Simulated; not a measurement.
# ClGe, PBE: a self-consistent calculation at fixed positions

Program: an electronic-structure code (development build), plane waves with its own PAW datasets. The system is an isolated atom, molecule or cluster in a periodic box.

## Input

Lengths are in Å, energies in eV and positions fractional. Keys for the starting density, mixing and convergence are left out.

```yaml
crystal:
  lattice:
    - [10.084572, 0.0, 0.0]
    - [0.0, 9.060686, 0.0]
    - [0.0, 0.0, 10.183794]
  atoms:
    - { symbol: Cl, position: [0.408380103, 0.535122276, 0.437295201], spin: 0.5 }
    - { symbol: Ge, position: [0.591619897, 0.464877724, 0.562704799], spin: 0.5 }
kpoints:
  mp_grid: { grid: [1, 1, 1], shift: [0.0, 0.0, 0.0] }
magnetization:
  spin_polarized: true
scf:
  occupations: { method: gaussian, width: 0.0151 }
hamiltonian:
  pseudopotentials: { kind: paw }
  xc: pbe
basis:
  ecutwfc: 420
```

## Result

- Free energy: -5373.4577 eV per cell, -2686.7288 eV per atom (its zero depends on the PAW datasets)
- Energy extrapolated to zero smearing: -5373.4577 eV per cell
- Valence electrons: 21
- k-points at the start of the run: 1
- Spin: collinear
- Total spin moment of the cell: about 1.0 μB

Electrons near each atom are the smooth valence density's integral over a sphere (radii in Å: Cl 1.28, Ge 1.40). The spheres may overlap, only waves up to 11 Å⁻¹ are summed, and the values aren't ionic charges. The spin moments are the program's own, from other spheres that don't overlap.

| Atom | Electrons | Spin moment, μB |
|---|---|---|
| Cl 1 | 6.14 | 0.03 |
| Ge 2 | 12.42 | 0.25 |

Long-wave Fourier components of the smooth valence density, as its integral over the cell times exp(-iG·r), in electrons:

| h k l | d, Å | Re | Im |
|---|---|---|---|
| 0 0 1 | 10.184 | -18.4 | 2.48 |
| 1 0 0 | 10.085 | -16.7 | 3.49 |
| 0 1 0 | 9.061 | -19.3 | -1.42 |
| 1 0 1 | 7.166 | 10.8 | -5.25 |
| 1 0 -1 | 7.166 | 18.6 | -1.14 |
| 0 1 1 | 6.769 | 18.6 | -1.13 |
| 0 1 -1 | 6.769 | 15.3 | 3.62 |
| 1 1 0 | 6.740 | 17.6 | -2.20 |
| 1 -1 0 | 6.740 | 13.2 | -4.59 |
| 1 1 1 | 5.620 | -13.2 | 4.37 |
| 1 1 -1 | 5.620 | -17.7 | -0.24 |
| 1 -1 1 | 5.620 | -6.67 | 5.81 |
| 1 -1 -1 | 5.620 | -16.6 | 2.53 |
| 0 0 2 | 5.092 | 12.3 | -4.45 |

This state isn't known to be the ground state.
